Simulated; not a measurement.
# HfNi2Sn, r2SCAN: a self-consistent calculation at fixed positions

Program: an electronic-structure code (development build), plane waves with its own PAW datasets. The cell is a known structure type with other elements put in, then strained and with its atoms displaced. It was generated, and needn't be a real material.

## Input

Lengths are in Å, energies in eV and positions fractional. Keys for the starting density, mixing and convergence are left out.

```yaml
crystal:
  lattice:
    - [0.032359, 3.095863, 3.094922]
    - [3.143564, 0.003253, 3.124028]
    - [3.141389, 3.122793, 0.005429]
  atoms:
    - { symbol: Hf, position: [0.9638, 0.984875, 0.015145] }
    - { symbol: Ni, position: [0.206538, 0.331259, 0.210902] }
    - { symbol: Ni, position: [0.734602, 0.792737, 0.722191] }
    - { symbol: Sn, position: [0.497662, 0.533734, 0.499756] }
kpoints:
  mp_grid: { grid: [5, 5, 5], shift: [0.5, 0.5, 0.0] }
magnetization:
  spin_polarized: false
scf:
  occupations: { method: fermi_dirac }
  lower_state_search: "off"
hamiltonian:
  pseudopotentials: { kind: paw }
  xc: r2scan
basis:
  ecutwfc: 500
```

## Result

- Free energy: -33463.6224 eV per cell, -8365.9056 eV per atom (its zero depends on the PAW datasets)
- Energy extrapolated to zero smearing: -33463.5890 eV per cell
- Valence electrons: 76
- k-points at the start of the run: 63
- Spin: not polarised

Electrons near each atom are the smooth valence density's integral over a sphere (radii in Å: Hf 1.40, Ni 1.38, Sn 1.40). The spheres may overlap, only waves up to 11 Å⁻¹ are summed, and the values aren't ionic charges.

| Atom | Electrons |
|---|---|
| Hf 1 | 24.18 |
| Ni 2 | 18.01 |
| Ni 3 | 17.94 |
| Sn 4 | 12.54 |

Long-wave Fourier components of the smooth valence density, as the integral over the cell of the density times exp(-iG·r), in electrons:

| h k l | d, Å | Re | Im |
|---|---|---|---|
| 1 1 1 | 3.611 | 9.55 | 6.22 |
| 0 1 0 | 3.606 | 6.75 | 5.22 |
| 0 0 1 | 3.603 | 10.9 | -1.65 |
| 1 0 0 | 3.561 | 12.0 | 4.69 |
| 0 1 1 | 3.126 | -1.23 | 3.22 |
| 1 0 1 | 3.107 | 0.58 | -8.21 |
| 1 1 0 | 3.107 | -2.13 | 9.72 |
| 1 2 1 | 2.216 | 39.2 | -6.56 |
| 1 1 2 | 2.215 | 41.4 | 5.52 |
| 0 1 -1 | 2.205 | 37.4 | -11.4 |
| 1 -1 0 | 2.193 | 37.5 | 15.1 |
| 1 0 -1 | 2.191 | 41.1 | 3.74 |
| 2 1 1 | 2.189 | 39.8 | 9.08 |
| 1 2 2 | 1.893 | 4.96 | 4.75 |

This state isn't known to be the ground state. Spin polarisation was switched off, and a magnetic state may lie much lower.
